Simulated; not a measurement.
# Er2V2, PBE +U: a self-consistent calculation at fixed positions

Program: an electronic-structure code (development build), plane waves with its own PAW datasets. The cell is a known structure type with other elements put in, at an estimated volume. It was generated, and needn't be a real material.

## Input

Lengths are in Å, energies in eV and positions fractional. Keys for the starting density, mixing and convergence are left out.

```yaml
crystal:
  lattice:
    - [3.33475069, 3.33475069, 0.0]
    - [0.0, 3.33475069, 3.33475069]
    - [3.33475069, 0.0, 3.33475069]
  atoms:
    - { symbol: Er, position: [0.0, 0.0, 0.0], spin: 3.0 }
    - { symbol: Er, position: [0.5, 0.5, 0.5], spin: 3.0 }
    - { symbol: V, position: [0.25, 0.25, 0.25], spin: 2.0 }
    - { symbol: V, position: [0.75, 0.75, 0.75], spin: 2.0 }
kpoints:
  mp_grid: { grid: [5, 5, 5], shift: [0.0, 0.0, 0.0] }
magnetization:
  spin_polarized: true
scf:
  occupations: { method: fermi_dirac }
hamiltonian:
  pseudopotentials: { kind: paw }
  xc: pbe
  hubbard: { projectors: atomic, sites: [{ species: Er, l: f, u_eff: 5.56 }] }
basis:
  ecutwfc: 420
```

## Result

- Free energy: -29996.0088 eV per cell, -7499.0022 eV per atom (its zero depends on the PAW datasets)
- Energy extrapolated to zero smearing: -29995.9514 eV per cell
- Valence electrons: 70
- k-points at the start of the run: 63 (the crystal's symmetry wasn't imposed)
- Spin: collinear
- Total spin moment of the cell: about 6.2 μB

Electrons near each atom are the smooth valence density's integral over a sphere (radii in Å: Er 1.40, V 1.40). The spheres may overlap, only waves up to 11 Å⁻¹ are summed, and the values aren't ionic charges. The spin moments are the program's own, from other spheres that don't overlap.

| Atom | Electrons | Spin moment, μB |
|---|---|---|
| Er 1 | 20.20 | 3.03 |
| Er 2 | 20.20 | 3.03 |
| V 3 | 12.21 | -2.29 |
| V 4 | 12.21 | 2.25 |

Long-wave Fourier components of the smooth valence density, as its integral over the cell times exp(-iG·r), in electrons:

| h k l | d, Å | Re | Im |
|---|---|---|---|
| 0 1 1 | 3.335 | 12.8 | 0.00 |
| 1 0 1 | 3.335 | 12.8 | 0.00 |
| 1 1 0 | 3.335 | 12.8 | 0.00 |
| 0 1 -1 | 2.358 | 37.4 | 0.00 |
| 1 0 -1 | 2.358 | 37.4 | 0.00 |
| 1 1 2 | 2.358 | 37.4 | 0.00 |
| 1 -1 0 | 2.358 | 37.4 | 0.00 |
| 1 2 1 | 2.358 | 37.4 | 0.00 |
| 2 1 1 | 2.358 | 37.4 | 0.00 |
| 0 0 2 | 1.925 | 8.39 | 0.00 |
| 0 2 0 | 1.925 | 8.39 | 0.00 |
| 2 0 0 | 1.925 | 8.39 | 0.00 |
| 2 2 2 | 1.925 | 8.39 | 0.00 |
| 0 2 2 | 1.667 | 24.8 | 0.00 |

This state isn't known to be the ground state. An open f shell has many self-consistent states, and a run often ends in a higher one.
